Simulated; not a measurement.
# EuSi2Au2, a composed functional: a self-consistent calculation at fixed positions

Program: an electronic-structure code (development build), plane waves with its own PAW datasets. The cell is a known structure type with other elements put in, at an estimated volume. It was generated, and needn't be a real material.

## Input

Lengths are in Å, energies in eV and positions fractional. Keys for the starting density, mixing and convergence are left out.

```yaml
crystal:
  lattice:
    - [0.0, 4.329612, 0.0]
    - [4.329612, 0.0, 0.0]
    - [2.164806, 2.164806, -5.081329]
  atoms:
    - { symbol: Eu, position: [0.0, 0.0, 0.0], spin: 7.0 }
    - { symbol: Si, position: [0.39, 0.39, 0.22] }
    - { symbol: Si, position: [0.61, 0.61, 0.78] }
    - { symbol: Au, position: [0.75, 0.25, 0.5] }
    - { symbol: Au, position: [0.25, 0.75, 0.5] }
kpoints:
  mp_grid: { grid: [3, 3, 2], shift: [0, 0, 0] }
magnetization:
  spin_polarized: true
scf:
  occupations: { method: fermi_dirac }
hamiltonian:
  pseudopotentials: { kind: paw }
  xc:
    exchange: pbe
    correlation: pbe
    exx: { coeff: 0.184, omega: 0.283 }
basis:
  ecutwfc: 420
```

## Result

The hybrid ran on the mesh above. Its free energy and density were then corrected to a 5×5×4 mesh, by adding the change that a PBE run showed between the two meshes.

- Free energy: -36345.9472 eV per cell, -7269.1894 eV per atom (its zero depends on the PAW datasets)
- Valence electrons: 63
- k-points at the start of the run: 8
- Spin: collinear
- Total spin moment of the cell: about 6.9 μB

Electrons near each atom are the smooth valence density's integral over a sphere (radii in Å: Eu 1.40, Si 1.40, Au 1.40). The spheres may overlap, only waves up to 11 Å⁻¹ are summed, and the values aren't ionic charges. The spin moments are the program's own, from other spheres that don't overlap.

| Atom | Electrons | Spin moment, μB |
|---|---|---|
| Eu 1 | 14.83 | 6.77 |
| Si 2 | 3.57 | -0.01 |
| Si 3 | 3.57 | -0.01 |
| Au 4 | 18.00 | -0.01 |
| Au 5 | 18.00 | -0.01 |

Long-wave Fourier components of the smooth valence density, as its integral over the cell times exp(-iG·r), in electrons:

| h k l | d, Å | Re | Im |
|---|---|---|---|
| 0 0 1 | 5.081 | -17.2 | 0.00 |
| 0 1 0 | 3.983 | 8.96 | 0.00 |
| 0 1 1 | 3.983 | 8.96 | 0.00 |
| 1 0 0 | 3.983 | 8.96 | 0.00 |
| 1 0 1 | 3.983 | 8.96 | 0.00 |
| 1 1 1 | 3.062 | -11.7 | 0.00 |
| 1 -1 0 | 3.062 | -11.7 | 0.00 |
| 0 1 2 | 2.668 | 9.29 | 0.00 |
| 0 1 -1 | 2.668 | 9.29 | 0.00 |
| 1 0 2 | 2.668 | 9.29 | 0.00 |
| 1 0 -1 | 2.668 | 9.29 | 0.00 |
| 1 1 0 | 2.622 | 29.3 | 0.00 |
| 1 1 2 | 2.622 | 29.3 | 0.00 |
| 1 -1 1 | 2.622 | 29.3 | 0.00 |

This state isn't known to be the ground state.
